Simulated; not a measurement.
# Mg3Au3Gd3, PBE +U: a self-consistent calculation at fixed positions

Program: an electronic-structure code (development build), plane waves with its own PAW datasets. The cell is strained, with displaced atoms. It was generated, and needn't be a real material.

## Input

Lengths are in Å, energies in eV and positions fractional. Keys for the starting density, mixing and convergence are left out.

```yaml
crystal:
  lattice:
    - [3.850211, 6.681462, 0.005545]
    - [-3.860843, 6.6876, -0.024337]
    - [0.016306, -0.00592, 4.268029]
  atoms:
    - { symbol: Mg, position: [0.720317, 0.235842, 0.497881] }
    - { symbol: Mg, position: [0.248917, 0.001165, 0.502048] }
    - { symbol: Mg, position: [0.043596, 0.734184, 0.507775] }
    - { symbol: Au, position: [0.964849, 0.991034, 0.956352] }
    - { symbol: Au, position: [0.328369, 0.329734, 0.538229] }
    - { symbol: Au, position: [0.681783, 0.668428, 0.462995] }
    - { symbol: Gd, position: [0.446154, 0.565204, 0.956793], spin: 7.0 }
    - { symbol: Gd, position: [0.582081, 0.009528, 0.953367], spin: 7.0 }
    - { symbol: Gd, position: [0.048618, 0.416789, 0.063383], spin: 7.0 }
kpoints:
  mp_grid: { grid: [3, 3, 4], shift: [0.5, 0.0, 0.5] }
magnetization:
  spin_polarized: true
scf:
  occupations: { method: cold, width: 0.0373 }
hamiltonian:
  pseudopotentials: { kind: paw }
  xc: pbe
  hubbard:
    projectors: all-electron-ortho-atomic
    sites: [{ species: Gd, l: f, u_eff: 2.48 }]
basis:
  ecutwfc: 420
```

## Result

- Free energy: -73220.4911 eV per cell, -8135.6101 eV per atom (its zero depends on the PAW datasets)
- Energy extrapolated to zero smearing: -73220.4919 eV per cell
- Valence electrons: 141
- k-points at the start of the run: 18
- Spin: collinear
- Total spin moment of the cell: about 22.8 μB

Electrons near each atom are the smooth valence density's integral over a sphere (radii in Å: Mg 1.40, Au 1.40, Gd 1.40). The spheres may overlap, only waves up to 11 Å⁻¹ are summed, and the values aren't ionic charges. The spin moments are the program's own, from other spheres that don't overlap.

| Atom | Electrons | Spin moment, μB |
|---|---|---|
| Mg 1 | 9.03 | 0.02 |
| Mg 2 | 8.90 | 0.02 |
| Mg 3 | 9.06 | 0.01 |
| Au 4 | 17.88 | 0.01 |
| Au 5 | 18.03 | 0.02 |
| Au 6 | 17.83 | 0.02 |
| Gd 7 | 15.62 | 7.16 |
| Gd 8 | 15.68 | 7.12 |
| Gd 9 | 15.68 | 7.11 |

Long-wave Fourier components of the smooth valence density, as its integral over the cell times exp(-iG·r), in electrons:

| h k l | d, Å | Re | Im |
|---|---|---|---|
| 1 1 0 | 6.684 | -5.46 | 11.6 |
| 0 1 0 | 6.684 | -2.85 | -1.74 |
| 1 0 0 | 6.675 | -4.85 | -0.57 |
| 0 0 1 | 4.268 | -1.52 | 6.81 |
| 1 2 0 | 3.861 | 24.3 | 11.0 |
| 2 1 0 | 3.856 | 13.5 | 6.02 |
| 1 -1 0 | 3.855 | 20.9 | 8.40 |
| 0 1 -1 | 3.610 | 8.01 | -9.02 |
| 1 0 1 | 3.604 | 11.2 | -3.49 |
| 1 1 -1 | 3.602 | 19.0 | -4.12 |
| 1 1 1 | 3.593 | 0.72 | 12.7 |
| 1 0 -1 | 3.587 | 4.90 | 9.83 |
| 0 1 1 | 3.584 | 11.0 | 7.42 |
| 2 2 0 | 3.342 | 19.7 | 6.54 |

This state isn't known to be the ground state.
